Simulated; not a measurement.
# Cu2Na2Te2, PBE: a self-consistent calculation at fixed positions

Program: an electronic-structure code (development build), plane waves with its own PAW datasets. The cell matches entry 7221371 of the Crystallography Open Database, at 0.975 times its volume per atom.

## Input

Lengths are in Å, energies in eV and positions fractional. Keys for the starting density, mixing and convergence are left out.

```yaml
crystal:
  lattice:
    - [4.342993, 0.0, 0.0]
    - [0.0, 4.342993, 0.0]
    - [0.0, 0.0, 7.049927]
  atoms:
    - { symbol: Cu, position: [0.75, 0.25, 0.5] }
    - { symbol: Cu, position: [0.25, 0.75, 0.5] }
    - { symbol: Na, position: [0.25, 0.25, 0.166] }
    - { symbol: Na, position: [0.75, 0.75, 0.834] }
    - { symbol: Te, position: [0.25, 0.25, 0.723] }
    - { symbol: Te, position: [0.75, 0.75, 0.277] }
kpoints:
  mp_grid: { grid: [4, 4, 3], shift: [0.0, 0.0, 0.0] }
magnetization:
  spin_polarized: false
scf:
  occupations: { method: fermi_dirac }
  lower_state_search: "off"
hamiltonian:
  pseudopotentials: { kind: paw }
  xc: pbe
basis:
  ecutwfc: 420
```

## Result

- Free energy: -30185.8375 eV per cell, -5030.9729 eV per atom (its zero depends on the PAW datasets)
- Energy extrapolated to zero smearing: -30185.8361 eV per cell
- Valence electrons: 88
- k-points at the start of the run: 12
- Spin: not polarised

Electrons near each atom are the smooth valence density's integral over a sphere (radii in Å: Cu 1.40, Na 1.40, Te 1.40). The spheres may overlap, only waves up to 11 Å⁻¹ are summed, and the values aren't ionic charges.

| Atom | Electrons |
|---|---|
| Cu 1 | 18.45 |
| Cu 2 | 18.45 |
| Na 3 | 8.30 |
| Na 4 | 8.30 |
| Te 5 | 14.25 |
| Te 6 | 14.25 |

Long-wave Fourier components of the smooth valence density, as its integral over the cell times exp(-iG·r), in electrons:

| h k l | d, Å | Re | Im |
|---|---|---|---|
| 0 0 1 | 7.050 | -32.5 | 0.00 |
| 0 1 1 | 3.698 | 9.43 | 0.00 |
| 0 1 -1 | 3.698 | -9.43 | 0.00 |
| 1 0 1 | 3.698 | 9.43 | 0.00 |
| 1 0 -1 | 3.698 | -9.43 | 0.00 |
| 0 0 2 | 3.525 | 3.85 | 0.00 |
| 1 1 0 | 3.071 | -3.13 | 0.00 |
| 1 -1 0 | 3.071 | 3.13 | 0.00 |
| 1 1 1 | 2.815 | -31.9 | 0.00 |
| 1 1 -1 | 2.815 | -31.9 | 0.00 |
| 1 -1 1 | 2.815 | 31.9 | 0.00 |
| 1 -1 -1 | 2.815 | 31.9 | 0.00 |
| 0 1 2 | 2.737 | -16.7 | 0.00 |
| 0 1 -2 | 2.737 | 16.7 | 0.00 |

This state isn't known to be the ground state.
